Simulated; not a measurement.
# Tb2O6C2H2, r2SCAN: a self-consistent calculation at fixed positions

Program: an electronic-structure code (development build), plane waves with its own PAW datasets. The cell is a known structure type with other elements put in, at an estimated volume. It was generated, and needn't be a real material.

## Input

Lengths are in Å, energies in eV and positions fractional. Keys for the starting density, mixing and convergence are left out.

```yaml
crystal:
  lattice:
    - [-0.260287, 5.422959, 0.0]
    - [6.839168, 2.71148, 0.0]
    - [0.901753, 0.000774, -3.591082]
  atoms:
    - { symbol: Tb, position: [0.32784, 0.32442, 0.70458] }
    - { symbol: Tb, position: [0.67216, 0.67558, 0.29542] }
    - { symbol: O, position: [0.80039, 0.37622, 0.9043] }
    - { symbol: O, position: [0.19961, 0.62378, 0.0957] }
    - { symbol: O, position: [0.71836, 0.15088, 0.2702] }
    - { symbol: O, position: [0.28164, 0.84912, 0.7298] }
    - { symbol: O, position: [0.10068, 0.15664, 0.2655] }
    - { symbol: O, position: [0.89932, 0.84336, 0.7345] }
    - { symbol: C, position: [0.8801, 0.232, 0.138] }
    - { symbol: C, position: [0.1199, 0.768, 0.862] }
    - { symbol: H, position: [0.808599, 0.044301, 0.45357] }
    - { symbol: H, position: [0.191401, 0.955699, 0.54643] }
kpoints:
  mp_grid: { grid: [4, 3, 5], shift: [0.5, 0.0, 0.5] }
magnetization:
  spin_polarized: false
scf:
  occupations: { method: fermi_dirac, width: 0.0445 }
  lower_state_search: standard
hamiltonian:
  pseudopotentials: { kind: paw }
  xc: r2scan
basis:
  ecutwfc: 500
```

## Result

- Free energy: -23845.4176 eV per cell, -1987.1181 eV per atom (its zero depends on the PAW datasets)
- Valence electrons: 84
- Spin: not polarised

Electrons near each atom are the smooth valence density's integral over a sphere (radii in Å: Tb 1.40, O 0.95, C 1.06, H 0.66). The spheres may overlap, only waves up to 11 Å⁻¹ are summed, and the values aren't ionic charges.

| Atom | Electrons |
|---|---|
| Tb 1 | 16.88 |
| Tb 2 | 16.88 |
| O 3 | 6.21 |
| O 4 | 6.21 |
| O 5 | 6.30 |
| O 6 | 6.30 |
| O 7 | 6.20 |
| O 8 | 6.20 |
| C 9 | 7.20 |
| C 10 | 7.20 |
| H 11 | 1.28 |
| H 12 | 1.28 |

Long-wave Fourier components of the smooth valence density, as its integral over the cell times exp(-iG·r), in electrons:

| h k l | d, Å | Re | Im |
|---|---|---|---|
| 0 1 0 | 6.752 | -7.99 | 0.00 |
| 1 0 0 | 5.115 | 0.43 | 0.00 |
| 1 1 0 | 4.953 | -0.70 | 0.00 |
| 0 0 1 | 3.591 | 0.45 | 0.00 |
| 0 1 1 | 3.549 | 2.30 | 0.00 |
| 1 -1 0 | 3.546 | 15.0 | 0.00 |
| 1 2 0 | 3.387 | 15.8 | 0.00 |
| 0 2 0 | 3.376 | -25.0 | 0.00 |
| 1 0 -1 | 3.075 | -14.7 | 0.00 |
| 1 1 1 | 3.039 | -10.5 | 0.00 |
| 0 1 -1 | 2.892 | -9.46 | 0.00 |
| 0 2 1 | 2.827 | -37.7 | 0.00 |
| 1 0 1 | 2.820 | 25.8 | 0.00 |
| 1 -1 -1 | 2.806 | -25.7 | 0.00 |

This state isn't known to be the ground state.
